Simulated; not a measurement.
# CaRhS2, r2SCAN0: a self-consistent calculation at fixed positions

Program: an electronic-structure code (development build), plane waves with its own PAW datasets. The cell is a known structure type with other elements put in, then strained and with its atoms displaced. It was generated, and needn't be a real material.

## Input

Lengths are in Å, energies in eV and positions fractional. Keys for the starting density, mixing and convergence are left out.

```yaml
crystal:
  lattice:
    - [4.609811, 0.047533, 0.14467]
    - [0.047533, 4.538904, 0.182634]
    - [0.124723, 0.157453, 3.895224]
  atoms:
    - { symbol: Ca, position: [0.516089, 0.503957, 0.526914] }
    - { symbol: Rh, position: [0.933239, 0.991734, 0.942172], spin: 1.0 }
    - { symbol: S, position: [0.504018, 0.00741, 0.9971] }
    - { symbol: S, position: [0.978096, 0.479872, 0.006805] }
kpoints:
  mp_grid: { grid: [4, 4, 5], shift: [0, 0, 0] }
magnetization:
  spin_polarized: true
scf:
  occupations: { method: gaussian, width: 0.0338 }
hamiltonian:
  pseudopotentials: { kind: paw }
  xc: r2scan0
basis:
  ecutwfc: 500
```

## Result

- Free energy: -10050.0428 eV per cell, -2512.5107 eV per atom (its zero depends on the PAW datasets)
- Energy extrapolated to zero smearing: -10050.0428 eV per cell
- Valence electrons: 39
- k-points at the start of the run: 42
- Spin: collinear
- Total spin moment of the cell: about 1.0 μB

Electrons near each atom are the smooth valence density's integral over a sphere (radii in Å: Ca 1.40, Rh 1.40, S 1.32). The spheres may overlap, only waves up to 11 Å⁻¹ are summed, and the values aren't ionic charges. The spin moments are the program's own, from other spheres that don't overlap.

| Atom | Electrons | Spin moment, μB |
|---|---|---|
| Ca 1 | 8.36 | 0.01 |
| Rh 2 | 16.69 | 0.55 |
| S 3 | 5.89 | 0.10 |
| S 4 | 5.59 | 0.04 |

Long-wave Fourier components of the smooth valence density, as its integral over the cell times exp(-iG·r), in electrons:

| h k l | d, Å | Re | Im |
|---|---|---|---|
| 1 0 0 | 4.602 | 5.25 | 7.13 |
| 0 1 0 | 4.527 | 6.31 | 0.14 |
| 0 0 1 | 3.880 | 12.7 | 5.53 |
| 1 1 0 | 3.255 | 10.0 | 3.94 |
| 1 -1 0 | 3.200 | 10.4 | 3.62 |
| 0 1 1 | 3.069 | 15.6 | 2.99 |
| 1 0 1 | 3.062 | 13.0 | 6.39 |
| 1 0 -1 | 2.880 | 15.5 | 1.54 |
| 0 1 -1 | 2.837 | 14.7 | -2.88 |
| 1 1 1 | 2.628 | -2.50 | 8.19 |
| 1 -1 -1 | 2.485 | 0.77 | -0.45 |
| 1 -1 1 | 2.453 | -1.36 | 7.03 |
| 1 1 -1 | 2.378 | 1.02 | 0.50 |
| 2 0 0 | 2.301 | 12.5 | 5.68 |

This state isn't known to be the ground state.
